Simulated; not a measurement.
# Ce12Pt24, a composed functional: a self-consistent calculation at fixed positions

Program: an electronic-structure code (development build), plane waves with its own PAW datasets. The cell is a slab in vacuum. It was generated, and needn't be a real material.

## Input

Lengths are in Å, energies in eV and positions fractional. Keys for the starting density, mixing and convergence are left out.

```yaml
crystal:
  lattice:
    - [5.236846, 0.0, 0.0]
    - [2.729247, -4.540165, 0.0]
    - [0.0, 0.0, 38.211082]
  atoms:
    - { symbol: Ce, position: [0.185198, 0.181779, 0.061975] }
    - { symbol: Ce, position: [0.464505, 0.564552, 0.174106] }
    - { symbol: Ce, position: [0.824514, 0.895263, 0.287868] }
    - { symbol: Ce, position: [0.117135, 0.22945, 0.400018] }
    - { symbol: Ce, position: [0.42436, 0.580433, 0.509615] }
    - { symbol: Ce, position: [0.748629, 0.921627, 0.62462] }
    - { symbol: Ce, position: [0.509545, 0.547082, 0.092267] }
    - { symbol: Ce, position: [0.767775, 0.903175, 0.202734] }
    - { symbol: Ce, position: [0.14023, 0.23268, 0.316176] }
    - { symbol: Ce, position: [0.440513, 0.594881, 0.427507] }
    - { symbol: Ce, position: [0.747306, 0.926207, 0.541769] }
    - { symbol: Ce, position: [0.052787, 0.255128, 0.654857] }
    - { symbol: Pt, position: [0.687599, 0.683845, 0.020528] }
    - { symbol: Pt, position: [0.976164, 0.057188, 0.133472] }
    - { symbol: Pt, position: [0.292953, 0.366808, 0.244482] }
    - { symbol: Pt, position: [0.623282, 0.733275, 0.361695] }
    - { symbol: Pt, position: [0.928247, 0.108436, 0.472272] }
    - { symbol: Pt, position: [0.223565, 0.444759, 0.581653] }
    - { symbol: Pt, position: [0.166499, 0.728147, 0.020574] }
    - { symbol: Pt, position: [0.490263, 0.023632, 0.131026] }
    - { symbol: Pt, position: [0.8348, 0.374849, 0.243317] }
    - { symbol: Pt, position: [0.134598, 0.703663, 0.35473] }
    - { symbol: Pt, position: [0.433175, 0.091322, 0.473405] }
    - { symbol: Pt, position: [0.752328, 0.434687, 0.577642] }
    - { symbol: Pt, position: [0.654996, 0.229449, 0.024708] }
    - { symbol: Pt, position: [0.005437, 0.529077, 0.135572] }
    - { symbol: Pt, position: [0.268221, 0.92656, 0.247293] }
    - { symbol: Pt, position: [0.628109, 0.246676, 0.357902] }
    - { symbol: Pt, position: [0.941016, 0.56534, 0.471985] }
    - { symbol: Pt, position: [0.261641, 0.923082, 0.583519] }
    - { symbol: Pt, position: [0.825933, 0.852042, 0.075872] }
    - { symbol: Pt, position: [0.159842, 0.199358, 0.192916] }
    - { symbol: Pt, position: [0.490049, 0.585673, 0.302277] }
    - { symbol: Pt, position: [0.777284, 0.914171, 0.415247] }
    - { symbol: Pt, position: [0.112837, 0.25712, 0.522056] }
    - { symbol: Pt, position: [0.428662, 0.591853, 0.636197] }
kpoints:
  mp_grid: { grid: [4, 4, 1], shift: [0.0, 0.5, 0.0] }
magnetization:
  spin_polarized: false
scf:
  occupations: { method: fermi_dirac, width: 0.0564 }
  lower_state_search: "off"
hamiltonian:
  pseudopotentials: { kind: paw }
  xc:
    exchange: { pbe: { weight: 1.0, kappa: 1.061, mu: 0.1006 } }
    correlation: pbesol
basis:
  ecutwfc: 420
```

## Result

- Free energy: -373877.6792 eV per cell, -10385.4911 eV per atom (its zero depends on the PAW datasets)
- Energy extrapolated to zero smearing: -373877.3106 eV per cell
- Valence electrons: 576
- k-points at the start of the run: 8
- Spin: not polarised

Electrons near each atom are the smooth valence density's integral over a sphere (radii in Å: Ce 1.40, Pt 1.40). The spheres may overlap, only waves up to 11 Å⁻¹ are summed, and the values aren't ionic charges.

| Atom | Electrons |
|---|---|
| Ce 1 | 9.53 |
| Ce 2 | 9.58 |
| Ce 3 | 9.58 |
| Ce 4 | 9.58 |
| Ce 5 | 9.63 |
| Ce 6 | 9.53 |
| Ce 7 | 9.59 |
| Ce 8 | 9.61 |
| Ce 9 | 9.60 |
| Ce 10 | 9.58 |
| Ce 11 | 9.60 |
| Ce 12 | 9.42 |
| Pt 13 | 17.17 |
| Pt 14 | 17.33 |
| Pt 15 | 17.58 |
| Pt 16 | 17.42 |
| Pt 17 | 17.51 |
| Pt 18 | 17.36 |
| Pt 19 | 17.15 |
| Pt 20 | 17.41 |
| Pt 21 | 17.68 |
| Pt 22 | 17.41 |
| Pt 23 | 17.58 |
| Pt 24 | 17.39 |
| Pt 25 | 17.21 |
| Pt 26 | 17.36 |
| Pt 27 | 17.71 |
| Pt 28 | 17.40 |
| Pt 29 | 17.58 |
| Pt 30 | 17.37 |
| Pt 31 | 17.37 |
| Pt 32 | 17.66 |
| Pt 33 | 17.32 |
| Pt 34 | 17.29 |
| Pt 35 | 17.72 |
| Pt 36 | 17.16 |

Long-wave Fourier components of the smooth valence density, as its integral over the cell times exp(-iG·r), in electrons:

| h k l | d, Å | Re | Im |
|---|---|---|---|
| 0 0 1 | 38.211 | -108 | -207 |
| 0 0 2 | 19.105 | 72.1 | -98.7 |
| 0 0 3 | 12.737 | 2.02 | 1.09 |
| 0 0 4 | 9.553 | -11.3 | -55.3 |
| 0 0 5 | 7.642 | 34.3 | -34.3 |
| 0 0 6 | 6.369 | 9.09 | -2.55 |
| 0 0 7 | 5.459 | -1.87 | -36.6 |
| 0 0 8 | 4.776 | 62.9 | 8.44 |
| 1 1 0 | 4.584 | -6.03 | -15.7 |
| 1 1 1 | 4.551 | 2.81 | 29.7 |
| 1 1 -1 | 4.551 | 2.33 | 5.98 |
| 0 1 0 | 4.540 | -4.94 | -1.27 |
| 0 1 1 | 4.508 | 10.0 | 4.30 |
| 0 1 -1 | 4.508 | 17.4 | 31.1 |

This state isn't known to be the ground state.
